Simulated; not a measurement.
# Cd2Br6Cs2, Hartree-Fock: a self-consistent calculation at fixed positions

Program: an electronic-structure code (development build), plane waves with its own PAW datasets. The cell is strained, with displaced atoms. It was generated, and needn't be a real material.

## Input

Lengths are in Å, energies in eV and positions fractional. Keys for the starting density, mixing and convergence are left out.

```yaml
crystal:
  lattice:
    - [3.467474, 5.869879, 0.138071]
    - [-3.359521, 5.807552, -0.004166]
    - [0.122245, 0.066444, 5.823515]
  atoms:
    - { symbol: Cd, position: [0.003945, 0.980866, 0.999341] }
    - { symbol: Cd, position: [0.002749, 0.995097, 0.497509] }
    - { symbol: Br, position: [0.178483, 0.638413, 0.243198] }
    - { symbol: Br, position: [0.383691, 0.814338, 0.758063] }
    - { symbol: Br, position: [0.189826, 0.190139, 0.243947] }
    - { symbol: Br, position: [0.813939, 0.372093, 0.739718] }
    - { symbol: Br, position: [0.619807, 0.182538, 0.237927] }
    - { symbol: Br, position: [0.811037, 0.80645, 0.762403] }
    - { symbol: Cs, position: [0.674211, 0.665809, 0.253232] }
    - { symbol: Cs, position: [0.338483, 0.325681, 0.752286] }
kpoints:
  mp_grid: { grid: [2, 2, 2], shift: [0, 0, 0] }
magnetization:
  spin_polarized: false
scf:
  occupations: { method: fermi_dirac }
hamiltonian:
  pseudopotentials: { kind: paw }
  xc: hf
basis:
  ecutwfc: 420
```

## Result

The hybrid ran on the mesh above. Its free energy and density were then corrected to a 3×3×3 mesh, by adding the change that a PBE run showed between the two meshes.

- Free energy: -44075.7750 eV per cell, -4407.5775 eV per atom (its zero depends on the PAW datasets)
- Valence electrons: 100
- k-points at the start of the run: 8
- Spin: not polarised

Electrons near each atom are the smooth valence density's integral over a sphere (radii in Å: Cd 1.40, Br 1.40, Cs 1.40). The spheres may overlap, only waves up to 11 Å⁻¹ are summed, and the values aren't ionic charges.

| Atom | Electrons |
|---|---|
| Cd 1 | 18.84 |
| Cd 2 | 18.76 |
| Br 3 | 6.40 |
| Br 4 | 6.35 |
| Br 5 | 6.35 |
| Br 6 | 6.35 |
| Br 7 | 6.34 |
| Br 8 | 6.37 |
| Cs 9 | 6.76 |
| Cs 10 | 6.75 |

Long-wave Fourier components of the smooth valence density, as its integral over the cell times exp(-iG·r), in electrons:

| h k l | d, Å | Re | Im |
|---|---|---|---|
| 1 0 0 | 5.936 | 29.4 | -0.28 |
| 0 1 0 | 5.845 | 29.9 | 2.77 |
| 1 1 0 | 5.837 | 28.2 | 1.85 |
| 0 0 1 | 5.819 | 1.20 | -0.21 |
| 1 0 1 | 4.257 | -2.11 | -1.24 |
| 0 1 -1 | 4.175 | 1.74 | 2.07 |
| 1 1 1 | 4.168 | 1.95 | 1.94 |
| 1 1 -1 | 4.076 | -2.46 | 2.27 |
| 0 1 1 | 4.074 | -0.89 | 1.32 |
| 1 0 -1 | 4.060 | 1.60 | 0.29 |
| 1 -1 0 | 3.411 | 29.9 | -3.66 |
| 2 1 0 | 3.406 | 30.5 | 0.73 |
| 1 2 0 | 3.355 | 29.5 | 4.07 |
| 1 -1 1 | 2.997 | -0.52 | -1.27 |

This state isn't known to be the ground state.
